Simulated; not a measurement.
# Cu3La4Mg2, PBE: a self-consistent calculation at fixed positions

Program: an electronic-structure code (development build), plane waves with its own PAW datasets. The cell is a crystal's, with a point defect. It was generated, and needn't be a real material.

## Input

Lengths are in Å, energies in eV and positions fractional. Keys for the starting density, mixing and convergence are left out.

```yaml
crystal:
  lattice:
    - [8.047147, -0.010927, -0.050263]
    - [-0.010927, 7.939183, -0.040225]
    - [-0.025148, -0.020126, 3.944826]
  atoms:
    - { symbol: Cu, position: [0.368364, 0.905967, 0.972737] }
    - { symbol: Cu, position: [0.633793, 0.126535, 0.019457] }
    - { symbol: Cu, position: [0.870139, 0.623946, 0.017407] }
    - { symbol: La, position: [0.174211, 0.668138, 0.507545] }
    - { symbol: La, position: [0.320404, 0.184605, 0.459652] }
    - { symbol: La, position: [0.805586, 0.327463, 0.537124] }
    - { symbol: La, position: [0.669954, 0.830076, 0.493383] }
    - { symbol: Mg, position: [0.030291, 0.002231, 0.01386] }
    - { symbol: Mg, position: [0.514765, 0.516499, 0.99322] }
kpoints:
  mp_grid: { grid: [3, 3, 5], shift: [0.0, 0.0, 0.0] }
magnetization:
  spin_polarized: false
scf:
  occupations: { method: fermi_dirac }
  lower_state_search: "off"
hamiltonian:
  pseudopotentials: { kind: paw }
  xc: pbe
basis:
  ecutwfc: 420
```

## Result

- Free energy: -48724.6335 eV per cell, -5413.8482 eV per atom (its zero depends on the PAW datasets)
- Energy extrapolated to zero smearing: -48724.4759 eV per cell
- Valence electrons: 121
- k-points at the start of the run: 23
- Spin: not polarised

Electrons near each atom are the smooth valence density's integral over a sphere (radii in Å: Cu 1.40, La 1.40, Mg 1.40). The spheres may overlap, only waves up to 11 Å⁻¹ are summed, and the values aren't ionic charges.

| Atom | Electrons |
|---|---|
| Cu 1 | 18.43 |
| Cu 2 | 18.45 |
| Cu 3 | 18.39 |
| La 4 | 8.19 |
| La 5 | 8.20 |
| La 6 | 8.21 |
| La 7 | 8.22 |
| Mg 8 | 8.84 |
| Mg 9 | 8.89 |

Long-wave Fourier components of the smooth valence density, as its integral over the cell times exp(-iG·r), in electrons:

| h k l | d, Å | Re | Im |
|---|---|---|---|
| 1 0 0 | 8.047 | -13.2 | 12.8 |
| 0 1 0 | 7.939 | 14.3 | 10.3 |
| 1 -1 0 | 5.659 | -23.0 | -22.4 |
| 1 1 0 | 5.643 | -7.88 | -3.04 |
| 2 0 0 | 4.023 | -3.80 | 10.4 |
| 0 2 0 | 3.969 | 8.37 | -18.8 |
| 0 0 1 | 3.944 | 41.0 | -1.42 |
| 2 -1 0 | 3.593 | 15.2 | -12.5 |
| 2 1 0 | 3.585 | -18.0 | -8.50 |
| 1 -2 0 | 3.564 | -21.7 | 4.90 |
| 1 0 -1 | 3.560 | -12.2 | 12.1 |
| 1 2 0 | 3.556 | 15.8 | -14.5 |
| 0 1 -1 | 3.547 | 14.7 | 9.21 |
| 1 0 1 | 3.524 | -6.95 | 9.04 |

This state isn't known to be the ground state.
